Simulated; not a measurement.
# Gd2Rh2, PBE: a self-consistent calculation at fixed positions

Program: an electronic-structure code (development build), plane waves with its own PAW datasets. The cell is strained, with displaced atoms. It was generated, and needn't be a real material.

## Input

Lengths are in Å, energies in eV and positions fractional. Keys for the starting density, mixing and convergence are left out.

```yaml
crystal:
  lattice:
    - [3.560829, -0.011061, -3.311591]
    - [-0.023715, 3.599873, -0.012654]
    - [3.567798, -0.036369, 3.318559]
  atoms:
    - { symbol: Gd, position: [0.988032, 0.007508, 0.004522] }
    - { symbol: Gd, position: [0.504885, 0.995784, 0.502199] }
    - { symbol: Rh, position: [0.021572, 0.495004, 0.502245] }
    - { symbol: Rh, position: [0.492452, 0.509535, 0.99639] }
kpoints:
  mp_grid: { grid: [4, 5, 4], shift: [0.0, 0.5, 0.5] }
magnetization:
  spin_polarized: false
scf:
  occupations: { method: fermi_dirac }
  lower_state_search: "off"
hamiltonian:
  pseudopotentials: { kind: paw }
  xc: pbe
basis:
  ecutwfc: 420
```

## Result

- Free energy: -31458.7948 eV per cell, -7864.6987 eV per atom (its zero depends on the PAW datasets)
- Energy extrapolated to zero smearing: -31457.9957 eV per cell
- Valence electrons: 70
- k-points at the start of the run: 40
- Spin: not polarised

Electrons near each atom are the smooth valence density's integral over a sphere (radii in Å: Gd 1.40, Rh 1.40). The spheres may overlap, only waves up to 11 Å⁻¹ are summed, and the values aren't ionic charges.

| Atom | Electrons |
|---|---|
| Gd 1 | 15.93 |
| Gd 2 | 15.94 |
| Rh 3 | 16.14 |
| Rh 4 | 16.14 |

Long-wave Fourier components of the smooth valence density, as its integral over the cell times exp(-iG·r), in electrons:

| h k l | d, Å | Re | Im |
|---|---|---|---|
| 0 0 1 | 4.859 | -0.01 | 0.31 |
| 1 0 0 | 4.850 | -0.15 | -1.08 |
| 0 1 0 | 3.600 | -0.39 | 0.10 |
| 1 0 1 | 3.564 | -0.26 | 1.00 |
| 1 0 -1 | 3.315 | -0.39 | 2.12 |
| 0 1 -1 | 2.913 | 0.03 | 0.74 |
| 1 -1 0 | 2.896 | 0.03 | 4.67 |
| 1 1 0 | 2.885 | 0.05 | 1.26 |
| 0 1 1 | 2.873 | -0.02 | -0.33 |
| 1 -1 1 | 2.550 | 36.0 | -0.26 |
| 1 1 1 | 2.516 | 35.7 | -1.14 |
| 1 1 -1 | 2.447 | 34.7 | -0.53 |
| 0 0 2 | 2.430 | 34.4 | -0.57 |
| 1 -1 -1 | 2.430 | 34.2 | 0.32 |

This state isn't known to be the ground state.
